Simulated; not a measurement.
# La2Au2Ge2, PBE: a self-consistent calculation at fixed positions

Program: an electronic-structure code (development build), plane waves with its own PAW datasets. The cell is a crystal's, with a point defect. It was generated, and needn't be a real material.

## Input

Lengths are in Å, energies in eV and positions fractional. Keys for the starting density, mixing and convergence are left out.

```yaml
crystal:
  lattice:
    - [4.310416, 0.121814, -0.074645]
    - [-2.049714, 3.56846, 0.061879]
    - [-0.136517, 0.051859, 8.049001]
  atoms:
    - { symbol: La, position: [0.007673, 0.946868, 0.009329] }
    - { symbol: La, position: [0.979615, 0.942164, 0.509818] }
    - { symbol: Au, position: [0.243275, 0.653595, 0.25839] }
    - { symbol: Ge, position: [0.661054, 0.29984, 0.752083] }
    - { symbol: Ge, position: [0.312826, 0.620204, 0.757573] }
    - { symbol: Au, position: [0.630445, 0.331056, 0.297581] }
kpoints:
  mp_grid: { grid: [5, 5, 3], shift: [0.5, 0.0, 0.0] }
magnetization:
  spin_polarized: false
scf:
  occupations: { method: fermi_dirac }
  lower_state_search: "off"
hamiltonian:
  pseudopotentials: { kind: paw }
  xc: pbe
basis:
  ecutwfc: 420
```

## Result

- Free energy: -47390.5389 eV per cell, -7898.4232 eV per atom (its zero depends on the PAW datasets)
- Energy extrapolated to zero smearing: -47390.4776 eV per cell
- Valence electrons: 88
- k-points at the start of the run: 38
- Spin: not polarised

Electrons near each atom are the smooth valence density's integral over a sphere (radii in Å: La 1.40, Au 1.40, Ge 1.40). The spheres may overlap, only waves up to 11 Å⁻¹ are summed, and the values aren't ionic charges.

| Atom | Electrons |
|---|---|
| La 1 | 8.34 |
| La 2 | 8.41 |
| Au 3 | 18.36 |
| Ge 4 | 13.25 |
| Ge 5 | 13.25 |
| Au 6 | 18.35 |

Long-wave Fourier components of the smooth valence density, as the integral over the cell of the density times exp(-iG·r), in electrons:

| h k l | d, Å | Re | Im |
|---|---|---|---|
| 0 0 1 | 8.045 | -5.35 | -8.17 |
| 0 0 2 | 4.022 | -36.4 | 9.52 |
| 1 0 0 | 3.798 | -7.63 | -4.10 |
| 0 1 0 | 3.625 | -15.4 | 0.12 |
| 1 -1 0 | 3.610 | -16.1 | -7.07 |
| 1 0 -1 | 3.465 | 5.56 | -1.81 |
| 1 0 1 | 3.404 | -0.82 | -4.93 |
| 1 -1 -1 | 3.340 | 7.83 | -1.34 |
| 0 1 1 | 3.323 | 4.39 | 5.34 |
| 0 1 -1 | 3.287 | -0.73 | 0.30 |
| 1 -1 1 | 3.250 | -5.30 | 7.04 |
| 1 0 -2 | 2.794 | 23.8 | 10.7 |
| 1 -1 -2 | 2.737 | 22.8 | 3.24 |
| 1 0 2 | 2.730 | 17.8 | -0.25 |

This state isn't known to be the ground state.
